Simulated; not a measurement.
# SrAu5, a composed functional: a self-consistent calculation at fixed positions

Program: an electronic-structure code (development build), plane waves with its own PAW datasets. The cell is strained, with displaced atoms. It was generated, and needn't be a real material.

## Input

Lengths are in Å, energies in eV and positions fractional. Keys for the starting density, mixing and convergence are left out.

```yaml
crystal:
  lattice:
    - [2.712894, 4.866468, -0.006128]
    - [-2.612647, 4.80859, -0.109476]
    - [0.084779, -0.054752, 4.47894]
  atoms:
    - { symbol: Sr, position: [0.001334, 0.023292, 0.007245] }
    - { symbol: Au, position: [0.312513, 0.326861, 0.989751] }
    - { symbol: Au, position: [0.652886, 0.689452, 0.009179] }
    - { symbol: Au, position: [0.506663, 0.488742, 0.505882] }
    - { symbol: Au, position: [0.492249, 0.007897, 0.512589] }
    - { symbol: Au, position: [0.015553, 0.494796, 0.493706] }
kpoints:
  mp_grid: { grid: [4, 4, 4], shift: [0.0, 0.0, 0.5] }
magnetization:
  spin_polarized: false
scf:
  occupations: { method: fermi_dirac }
  lower_state_search: "off"
hamiltonian:
  pseudopotentials: { kind: paw }
  xc: { exchange: r2scan, correlation: pbe }
basis:
  ecutwfc: 500
```

## Result

- Free energy: -69365.1963 eV per cell, -11560.8660 eV per atom (its zero depends on the PAW datasets)
- Energy extrapolated to zero smearing: -69365.1522 eV per cell
- Valence electrons: 105
- k-points at the start of the run: 32
- Spin: not polarised

Electrons near each atom are the smooth valence density's integral over a sphere (radii in Å: Sr 1.40, Au 1.40). The spheres may overlap, only waves up to 11 Å⁻¹ are summed, and the values aren't ionic charges.

| Atom | Electrons |
|---|---|
| Sr 1 | 8.07 |
| Au 2 | 18.14 |
| Au 3 | 18.05 |
| Au 4 | 18.01 |
| Au 5 | 18.19 |
| Au 6 | 18.12 |

Long-wave Fourier components of the smooth valence density, as the integral over the cell of the density times exp(-iG·r), in electrons:

| h k l | d, Å | Re | Im |
|---|---|---|---|
| 1 1 0 | 4.836 | -27.2 | -0.70 |
| 1 0 0 | 4.706 | -23.4 | -3.27 |
| 0 1 0 | 4.620 | -21.5 | -2.68 |
| 0 0 1 | 4.475 | -8.40 | 0.95 |
| 1 1 -1 | 3.326 | 3.88 | -2.51 |
| 0 1 -1 | 3.290 | 5.70 | 1.04 |
| 1 0 1 | 3.280 | 6.97 | -2.14 |
| 1 1 1 | 3.245 | 1.30 | -3.21 |
| 1 0 -1 | 3.208 | 4.21 | 2.01 |
| 0 1 1 | 3.144 | 8.22 | 2.37 |
| 2 1 0 | 2.784 | 14.6 | 5.38 |
| 1 2 0 | 2.731 | 14.1 | -1.93 |
| 1 -1 0 | 2.661 | 14.0 | 3.02 |
| 2 2 0 | 2.418 | 25.7 | -2.34 |

This state isn't known to be the ground state.
